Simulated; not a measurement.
# F6YCs2Na, r2SCAN: a self-consistent calculation at fixed positions

Program: an electronic-structure code (development build), plane waves with its own PAW datasets. The cell is disordered. It was generated, and needn't be a real material.

## Input

Lengths are in Å, energies in eV and positions fractional. Keys for the starting density, mixing and convergence are left out.

```yaml
crystal:
  lattice:
    - [6.765795, -0.255518, 0.522428]
    - [0.920975, 5.706535, -0.835704]
    - [-0.444933, 0.318119, 5.266592]
  atoms:
    - { symbol: F, position: [0.152621, 0.506383, 0.171384] }
    - { symbol: F, position: [0.638226, 0.652488, 0.712622] }
    - { symbol: F, position: [0.493026, 0.03197, 0.736472] }
    - { symbol: F, position: [0.866142, 0.971465, 0.310505] }
    - { symbol: F, position: [0.511748, 0.354648, 0.337435] }
    - { symbol: F, position: [0.575564, 0.241871, 0.041153] }
    - { symbol: "Y", position: [0.871794, 0.396071, 0.416804] }
    - { symbol: Cs, position: [0.485133, 0.828669, 0.230498] }
    - { symbol: Cs, position: [0.004114, 0.922666, 0.806745] }
    - { symbol: Na, position: [0.293526, 0.387795, 0.770272] }
kpoints:
  mp_grid: { grid: [3, 3, 4], shift: [0.5, 0.0, 0.0] }
magnetization:
  spin_polarized: false
scf:
  occupations: { method: fermi_dirac }
  lower_state_search: "off"
hamiltonian:
  pseudopotentials: { kind: paw }
  xc: r2scan
basis:
  ecutwfc: 500
```

## Result

- Free energy: -21583.1692 eV per cell, -2158.3169 eV per atom (its zero depends on the PAW datasets)
- Energy extrapolated to zero smearing: -21583.0682 eV per cell
- Valence electrons: 80
- k-points at the start of the run: 19
- Spin: not polarised

Electrons near each atom are the smooth valence density's integral over a sphere (radii in Å: F 0.96, Y 1.40, Cs 1.40, Na 1.40). The spheres may overlap, only waves up to 11 Å⁻¹ are summed, and the values aren't ionic charges.

| Atom | Electrons |
|---|---|
| F 1 | 6.67 |
| F 2 | 6.66 |
| F 3 | 6.66 |
| F 4 | 6.70 |
| F 5 | 6.67 |
| F 6 | 6.62 |
| Y 7 | 8.52 |
| Cs 8 | 6.71 |
| Cs 9 | 6.69 |
| Na 10 | 8.24 |

Long-wave Fourier components of the smooth valence density, as the integral over the cell of the density times exp(-iG·r), in electrons:

| h k l | d, Å | Re | Im |
|---|---|---|---|
| 1 0 0 | 6.750 | -11.9 | 5.68 |
| 0 1 0 | 5.778 | -5.06 | -7.88 |
| 0 0 1 | 5.270 | -1.55 | -2.62 |
| 1 1 0 | 4.647 | -2.62 | 13.3 |
| 1 -1 0 | 4.171 | 2.45 | 2.13 |
| 1 0 1 | 4.156 | 1.98 | -13.6 |
| 1 0 -1 | 4.152 | -9.29 | -2.47 |
| 0 1 -1 | 4.095 | 6.36 | -4.87 |
| 0 1 1 | 3.719 | -0.72 | 3.27 |
| 1 1 -1 | 3.626 | -4.63 | 20.3 |
| 1 -1 1 | 3.389 | 1.35 | 10.1 |
| 2 0 0 | 3.375 | 12.7 | -0.68 |
| 1 1 1 | 3.360 | 4.35 | 1.08 |
| 1 -1 -1 | 3.164 | -5.51 | -10.3 |

This state isn't known to be the ground state.
